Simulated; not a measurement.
# Ir4Sb4Tm2, r2SCAN +U: a self-consistent calculation at fixed positions

Program: an electronic-structure code (development build), plane waves with its own PAW datasets. The cell is a known structure type with other elements put in, then strained and with its atoms displaced. It was generated, and needn't be a real material.

## Input

Lengths are in Å, energies in eV and positions fractional. Keys for the starting density, mixing and convergence are left out.

```yaml
crystal:
  lattice:
    - [4.483358, 0.038935, 0.074139]
    - [0.038935, 4.434191, -0.030179]
    - [0.17643, -0.071817, 10.749359]
  atoms:
    - { symbol: Ir, position: [0.986204, 0.004125, 0.00329] }
    - { symbol: Ir, position: [0.52449, 0.455606, 0.99668] }
    - { symbol: Sb, position: [0.016695, 0.530017, 0.851178] }
    - { symbol: Sb, position: [0.47949, 0.959409, 0.158102] }
    - { symbol: Tm, position: [0.057152, 0.487122, 0.270404] }
    - { symbol: Tm, position: [0.496062, 0.992789, 0.720973] }
    - { symbol: Sb, position: [0.996052, 0.046892, 0.516617] }
    - { symbol: Sb, position: [0.481896, 0.503256, 0.491849] }
    - { symbol: Ir, position: [0.018922, 0.509343, 0.638755] }
    - { symbol: Ir, position: [0.503162, 0.004459, 0.383673] }
kpoints:
  mp_grid: { grid: [4, 4, 2], shift: [0.0, 0.0, 0.5] }
magnetization:
  spin_polarized: false
scf:
  occupations: { method: fermi_dirac, width: 0.0491 }
hamiltonian:
  pseudopotentials: { kind: paw }
  xc: r2scan
  hubbard:
    projectors: all-electron-ortho-atomic
    sites:
      - { species: Ir, l: d, u_eff: 2.31 }
      - { species: Tm, l: f, u_eff: 3.7 }
basis:
  ecutwfc: 500
```

## Result

- Free energy: -99629.5421 eV per cell, -9962.9542 eV per atom (its zero depends on the PAW datasets)
- Energy extrapolated to zero smearing: -99629.4804 eV per cell
- Valence electrons: 174
- k-points at the start of the run: 16
- Spin: not polarised

Electrons near each atom are the smooth valence density's integral over a sphere (radii in Å: Ir 1.40, Sb 1.40, Tm 1.40). The spheres may overlap, only waves up to 11 Å⁻¹ are summed, and the values aren't ionic charges.

| Atom | Electrons |
|---|---|
| Ir 1 | 15.86 |
| Ir 2 | 15.84 |
| Sb 3 | 13.46 |
| Sb 4 | 13.30 |
| Tm 5 | 20.78 |
| Tm 6 | 20.77 |
| Sb 7 | 13.48 |
| Sb 8 | 13.50 |
| Ir 9 | 16.60 |
| Ir 10 | 16.50 |

Eigenvalues of the Hubbard occupation matrices (for one spin):

- Ir 1 5d: 0.71 0.82 0.84 0.86 0.91
- Ir 2 5d: 0.71 0.82 0.84 0.86 0.90
- Tm 5 4f: 0.36 0.99 1.00 1.00 1.00 1.00 1.00
- Tm 6 4f: 0.35 1.00 1.00 1.00 1.00 1.00 1.00
- Ir 9 5d: 0.78 0.83 0.85 0.86 0.90
- Ir 10 5d: 0.74 0.83 0.85 0.86 0.91

Long-wave Fourier components of the smooth valence density, as its integral over the cell times exp(-iG·r), in electrons:

| h k l | d, Å | Re | Im |
|---|---|---|---|
| 0 0 1 | 10.744 | -9.01 | 1.71 |
| 0 0 2 | 5.372 | 5.62 | -2.74 |
| 1 0 0 | 4.481 | -1.09 | -8.93 |
| 0 1 0 | 4.433 | -0.08 | -2.32 |
| 1 0 1 | 4.185 | -1.89 | 6.89 |
| 0 1 -1 | 4.119 | 0.13 | 0.48 |
| 1 0 -1 | 4.088 | 8.06 | 1.84 |
| 0 1 1 | 4.078 | -3.90 | 2.89 |
| 0 0 3 | 3.581 | 16.7 | 0.91 |
| 1 0 2 | 3.498 | -1.94 | 11.0 |
| 0 1 -2 | 3.443 | 0.98 | 2.50 |
| 0 1 2 | 3.396 | 4.20 | -16.5 |
| 1 0 -2 | 3.386 | -1.44 | 7.12 |
| 1 1 0 | 3.180 | -31.1 | 5.30 |

This state isn't known to be the ground state.
